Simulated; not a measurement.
# Zr2B2AlO2Cu, r2SCAN: a self-consistent calculation at fixed positions

Program: an electronic-structure code (development build), plane waves with its own PAW datasets. The cell is a stack of two films. It was generated, and needn't be a real material.

## Input

Lengths are in Å, energies in eV and positions fractional. Keys for the starting density, mixing and convergence are left out.

```yaml
crystal:
  lattice:
    - [3.002118, -0.019121, 0.010006]
    - [-1.484499, -2.624846, 0.039206]
    - [0.038791, -0.197892, 11.723881]
  atoms:
    - { symbol: Zr, position: [0.211341, 0.264533, 0.064301] }
    - { symbol: Zr, position: [0.877251, 0.593856, 0.32227] }
    - { symbol: B, position: [0.557178, 0.928175, 0.19135] }
    - { symbol: B, position: [0.212954, 0.269232, 0.451884] }
    - { symbol: Al, position: [0.304119, 0.824907, 0.678825] }
    - { symbol: O, position: [0.976791, 0.158668, 0.621806] }
    - { symbol: O, position: [0.652549, 0.493332, 0.737645] }
    - { symbol: Cu, position: [0.630419, 0.49082, 0.885555] }
kpoints:
  mp_grid: { grid: [7, 7, 2], shift: [0.0, 0.5, 0.5] }
magnetization:
  spin_polarized: false
scf:
  occupations: { method: fermi_dirac }
  lower_state_search: "off"
hamiltonian:
  pseudopotentials: { kind: paw }
  xc: r2scan
basis:
  ecutwfc: 500
```

## Result

- Free energy: -17010.6465 eV per cell, -2126.3308 eV per atom (its zero depends on the PAW datasets)
- Energy extrapolated to zero smearing: -17010.5864 eV per cell
- Valence electrons: 64
- k-points at the start of the run: 49
- Spin: not polarised

Electrons near each atom are the smooth valence density's integral over a sphere (radii in Å: Zr 1.40, B 1.15, Al 1.40, O 0.95, Cu 1.40). The spheres may overlap, only waves up to 11 Å⁻¹ are summed, and the values aren't ionic charges.

| Atom | Electrons |
|---|---|
| Zr 1 | 10.50 |
| Zr 2 | 10.64 |
| B 3 | 3.12 |
| B 4 | 2.50 |
| Al 5 | 4.21 |
| O 6 | 5.87 |
| O 7 | 6.02 |
| Cu 8 | 19.27 |

Long-wave Fourier components of the smooth valence density, as its integral over the cell times exp(-iG·r), in electrons:

| h k l | d, Å | Re | Im |
|---|---|---|---|
| 0 0 1 | 11.719 | 11.9 | 6.41 |
| 0 0 2 | 5.859 | -3.32 | 9.79 |
| 0 0 3 | 3.906 | 4.21 | 5.85 |
| 0 0 4 | 2.930 | -15.4 | -3.39 |
| 0 1 0 | 2.633 | -19.2 | -6.89 |
| 1 0 0 | 2.622 | -3.79 | 11.9 |
| 1 -1 0 | 2.594 | 16.1 | -12.2 |
| 0 1 1 | 2.588 | -6.04 | -11.2 |
| 1 0 1 | 2.571 | -19.4 | -6.31 |
| 0 1 -1 | 2.551 | -13.1 | 5.60 |
| 1 0 -1 | 2.547 | -1.78 | 10.3 |
| 1 -1 -1 | 2.539 | 3.76 | -15.0 |
| 1 -1 1 | 2.527 | 13.5 | 1.67 |
| 0 1 2 | 2.433 | -3.43 | -23.4 |

This state isn't known to be the ground state.
